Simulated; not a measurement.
# Y4Tm3O8, r2SCAN: a self-consistent calculation at fixed positions

Program: an electronic-structure code (development build), plane waves with its own PAW datasets. The cell is a crystal's, with a point defect. It was generated, and needn't be a real material.

## Input

Lengths are in Å, energies in eV and positions fractional. Keys for the starting density, mixing and convergence are left out.

```yaml
crystal:
  lattice:
    - [-0.102676, 6.582953, 3.288476]
    - [5.215753, -0.09666, 3.438067]
    - [5.30616, 0.009535, -3.352786]
  atoms:
    - { symbol: "Y", position: [0.615952, 0.68819, 0.059318] }
    - { symbol: "Y", position: [0.382145, 0.31253, 0.948081] }
    - { symbol: Tm, position: [0.872961, 0.568976, 0.678826] }
    - { symbol: "Y", position: [0.094567, 0.953924, 0.795796] }
    - { symbol: "Y", position: [0.909578, 0.04627, 0.203176] }
    - { symbol: O, position: [0.626691, 0.928392, 0.280857] }
    - { symbol: O, position: [0.622453, 0.434117, 0.844857] }
    - { symbol: O, position: [0.383422, 0.06587, 0.725662] }
    - { symbol: O, position: [0.380609, 0.561448, 0.147175] }
    - { symbol: Tm, position: [0.620217, 0.182263, 0.566505] }
    - { symbol: Tm, position: [0.378441, 0.812053, 0.442638] }
    - { symbol: O, position: [0.128317, 0.168374, 0.037568] }
    - { symbol: O, position: [0.11883, 0.712042, 0.572366] }
    - { symbol: O, position: [0.879409, 0.845327, 0.943763] }
    - { symbol: O, position: [0.876828, 0.289026, 0.424131] }
kpoints:
  mp_grid: { grid: [3, 4, 4], shift: [0.5, 0.5, 0.0] }
magnetization:
  spin_polarized: false
scf:
  occupations: { method: fermi_dirac }
  lower_state_search: standard
hamiltonian:
  pseudopotentials: { kind: paw }
  xc: r2scan
basis:
  ecutwfc: 500
```

## Result

- Free energy: -58780.2260 eV per cell, -3918.6817 eV per atom (its zero depends on the PAW datasets)
- Energy extrapolated to zero smearing: -58779.8257 eV per cell
- Valence electrons: 161
- k-points at the start of the run: 24
- Spin: not polarised

Electrons near each atom are the smooth valence density's integral over a sphere (radii in Å: Y 1.40, Tm 1.40, O 0.95). The spheres may overlap, only waves up to 11 Å⁻¹ are summed, and the values aren't ionic charges.

| Atom | Electrons |
|---|---|
| Y 1 | 9.02 |
| Y 2 | 9.00 |
| Tm 3 | 21.02 |
| Y 4 | 9.08 |
| Y 5 | 9.03 |
| O 6 | 5.69 |
| O 7 | 5.69 |
| O 8 | 5.67 |
| O 9 | 5.68 |
| Tm 10 | 21.04 |
| Tm 11 | 21.02 |
| O 12 | 5.72 |
| O 13 | 5.72 |
| O 14 | 5.70 |
| O 15 | 5.66 |

Long-wave Fourier components of the smooth valence density, as its integral over the cell times exp(-iG·r), in electrons:

| h k l | d, Å | Re | Im |
|---|---|---|---|
| 1 0 0 | 6.633 | -14.1 | 14.8 |
| 0 1 0 | 5.298 | 10.3 | 8.42 |
| 0 0 1 | 5.285 | -19.9 | 19.3 |
| 0 1 1 | 5.261 | -0.33 | -19.7 |
| 1 0 -1 | 5.219 | 18.4 | -18.5 |
| 1 1 0 | 5.162 | 8.12 | -6.57 |
| 1 -1 -1 | 4.157 | 15.1 | 14.0 |
| 1 1 1 | 4.087 | -12.8 | -12.4 |
| 1 -1 0 | 3.554 | -16.5 | -15.6 |
| 1 0 1 | 3.528 | 0.95 | 4.55 |
| 2 0 -1 | 3.469 | -2.93 | -7.46 |
| 2 1 0 | 3.432 | -17.4 | -15.6 |
| 1 1 -1 | 3.394 | 3.86 | 16.9 |
| 2 0 0 | 3.316 | 8.62 | 16.5 |

This state isn't known to be the ground state.
